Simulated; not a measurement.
# Pb4As2O6Cl4, a composed functional: a self-consistent calculation at fixed positions

Program: an electronic-structure code (development build), plane waves with its own PAW datasets. The cell is a known structure type with other elements put in, at an estimated volume, with no exact symmetry. It was generated, and needn't be a real material.

## Input

Lengths are in Å, energies in eV and positions fractional. Keys for the starting density, mixing and convergence are left out.

```yaml
crystal:
  lattice:
    - [6.36907095, 0.08146873, 0.02548423]
    - [0.07022063, 5.51772734, 0.03187128]
    - [-0.07425166, 0.05218147, 9.3821169]
  atoms:
    - { symbol: Pb, position: [0.277615, 0.259639, 0.443196] }
    - { symbol: Pb, position: [0.720836, 0.724077, 0.557331] }
    - { symbol: Pb, position: [0.534532, 0.239325, 0.837114] }
    - { symbol: Pb, position: [0.46237, 0.757002, 0.17137] }
    - { symbol: As, position: [0.778931, 0.244078, 0.315982] }
    - { symbol: As, position: [0.2124, 0.735262, 0.684861] }
    - { symbol: O, position: [0.73428, 0.247922, 0.126612] }
    - { symbol: O, position: [0.25834, 0.74941, 0.876927] }
    - { symbol: O, position: [0.599238, 0.005259, 0.352452] }
    - { symbol: O, position: [0.396481, 0.519174, 0.647549] }
    - { symbol: O, position: [0.388993, 0.99929, 0.644433] }
    - { symbol: O, position: [0.592867, 0.487902, 0.356151] }
    - { symbol: Cl, position: [0.242395, 0.236273, 0.090267] }
    - { symbol: Cl, position: [0.779733, 0.751114, 0.902482] }
    - { symbol: Cl, position: [0.886735, 0.23926, 0.667319] }
    - { symbol: Cl, position: [0.118077, 0.749218, 0.332707] }
kpoints:
  mp_grid: { grid: [3, 3, 2], shift: [0.0, 0.0, 0.0] }
magnetization:
  spin_polarized: false
scf:
  occupations: { method: fermi_dirac }
  lower_state_search: "off"
hamiltonian:
  pseudopotentials: { kind: paw }
  xc:
    exchange: { pbe: { weight: 1.0, kappa: 0.574, mu: 0.1286 } }
    correlation: { pbe: { weight: 1.0, beta: 0.0861 } }
basis:
  ecutwfc: 420
```

## Result

- Free energy: -64108.3582 eV per cell, -4006.7724 eV per atom (its zero depends on the PAW datasets)
- Energy extrapolated to zero smearing: -64108.2065 eV per cell
- Valence electrons: 150
- k-points at the start of the run: 10
- Spin: not polarised

Electrons near each atom are the smooth valence density's integral over a sphere (radii in Å: Pb 1.40, As 1.40, O 0.95, Cl 1.28). The spheres may overlap, only waves up to 11 Å⁻¹ are summed, and the values aren't ionic charges.

| Atom | Electrons |
|---|---|
| Pb 1 | 11.79 |
| Pb 2 | 11.78 |
| Pb 3 | 11.75 |
| Pb 4 | 11.80 |
| As 5 | 15.06 |
| As 6 | 15.15 |
| O 7 | 5.50 |
| O 8 | 5.47 |
| O 9 | 5.66 |
| O 10 | 5.74 |
| O 11 | 5.59 |
| O 12 | 5.66 |
| Cl 13 | 6.07 |
| Cl 14 | 6.05 |
| Cl 15 | 6.16 |
| Cl 16 | 6.18 |

Long-wave Fourier components of the smooth valence density, as its integral over the cell times exp(-iG·r), in electrons:

| h k l | d, Å | Re | Im |
|---|---|---|---|
| 0 0 1 | 9.382 | -24.0 | -0.09 |
| 1 0 0 | 6.367 | -30.0 | -0.98 |
| 0 1 0 | 5.516 | -0.91 | -0.04 |
| 1 0 -1 | 5.279 | -18.3 | -1.89 |
| 1 0 1 | 5.259 | 14.4 | 1.99 |
| 0 1 1 | 4.779 | -13.9 | -2.04 |
| 0 1 -1 | 4.732 | 20.3 | 1.34 |
| 0 0 2 | 4.691 | -18.1 | 0.74 |
| 1 1 0 | 4.223 | 15.7 | 1.77 |
| 1 -1 0 | 4.117 | -16.4 | -0.88 |
| 1 1 1 | 3.860 | -7.00 | 0.41 |
| 1 1 -1 | 3.842 | 17.1 | 1.70 |
| 1 -1 -1 | 3.786 | -18.8 | -1.42 |
| 1 0 -2 | 3.784 | 16.9 | 0.32 |

This state isn't known to be the ground state.
